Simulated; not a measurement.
# Bi4S4Br4, a composed functional: a self-consistent calculation at fixed positions

Program: an electronic-structure code (development build), plane waves with its own PAW datasets. The cell is a slab in vacuum. It was generated, and needn't be a real material.

## Input

Lengths are in Å, energies in eV and positions fractional. Keys for the starting density, mixing and convergence are left out.

```yaml
crystal:
  lattice:
    - [4.019671, 0.0, 0.0]
    - [-0.366957, -9.654368, 0.0]
    - [0.0, 0.0, 23.45331123]
  atoms:
    - { symbol: Bi, position: [0.194768, 0.13761, 0.40624903] }
    - { symbol: Bi, position: [0.848048, 0.865931, 0.63757783] }
    - { symbol: Bi, position: [0.236707, 0.354345, 0.58469049] }
    - { symbol: Bi, position: [0.784347, 0.621131, 0.48713269] }
    - { symbol: S, position: [0.249096, 0.034113, 0.62974572] }
    - { symbol: S, position: [0.780908, 0.950353, 0.42898565] }
    - { symbol: S, position: [0.200061, 0.475561, 0.45674462] }
    - { symbol: S, position: [0.765794, 0.541239, 0.59915431] }
    - { symbol: Br, position: [0.295498, 0.821683, 0.52334136] }
    - { symbol: Br, position: [0.758974, 0.179255, 0.54520188] }
    - { symbol: Br, position: [0.226045, 0.691838, 0.36242217] }
    - { symbol: Br, position: [0.776944, 0.327444, 0.37373304] }
kpoints:
  mp_grid: { grid: [5, 2, 1], shift: [0.0, 0.0, 0.0] }
magnetization:
  spin_polarized: false
scf:
  occupations: { method: fermi_dirac }
  lower_state_search: "off"
hamiltonian:
  pseudopotentials: { kind: paw }
  xc:
    exchange: { pbe: { weight: 1.0, kappa: 1.023, mu: 0.192 } }
    correlation: lda
efield:
  axis: 3
  dipole_correction: true
basis:
  ecutwfc: 420
```

## Result

- Free energy: -64706.9756 eV per cell, -5392.2480 eV per atom (its zero depends on the PAW datasets)
- Energy extrapolated to zero smearing: -64706.9000 eV per cell
- Valence electrons: 112
- k-points at the start of the run: 6
- Spin: not polarised

Electrons near each atom are the smooth valence density's integral over a sphere (radii in Å: Bi 1.40, S 1.32, Br 1.40). The spheres may overlap, only waves up to 11 Å⁻¹ are summed, and the values aren't ionic charges.

| Atom | Electrons |
|---|---|
| Bi 1 | 12.70 |
| Bi 2 | 12.82 |
| Bi 3 | 12.69 |
| Bi 4 | 12.79 |
| S 5 | 5.41 |
| S 6 | 5.21 |
| S 7 | 5.38 |
| S 8 | 5.32 |
| Br 9 | 6.12 |
| Br 10 | 6.17 |
| Br 11 | 5.92 |
| Br 12 | 6.13 |

Long-wave Fourier components of the smooth valence density, as its integral over the cell times exp(-iG·r), in electrons:

| h k l | d, Å | Re | Im |
|---|---|---|---|
| 0 0 1 | 23.453 | -92.1 | 5.64 |
| 0 0 2 | 11.727 | 44.7 | -7.03 |
| 0 1 0 | 9.654 | -0.20 | -0.09 |
| 0 1 1 | 8.928 | -2.20 | 4.40 |
| 0 1 -1 | 8.928 | 8.40 | -2.90 |
| 0 0 3 | 7.818 | 2.32 | 3.31 |
| 0 1 2 | 7.453 | -3.45 | -2.42 |
| 0 1 -2 | 7.453 | -15.4 | 0.70 |
| 0 1 3 | 6.076 | 13.2 | -8.83 |
| 0 1 -3 | 6.076 | 15.0 | 2.85 |
| 0 0 4 | 5.863 | -26.6 | 2.55 |
| 0 1 4 | 5.011 | -20.4 | 23.4 |
| 0 1 -4 | 5.011 | -6.77 | -0.49 |
| 0 2 0 | 4.827 | -2.50 | 0.42 |

This state isn't known to be the ground state.
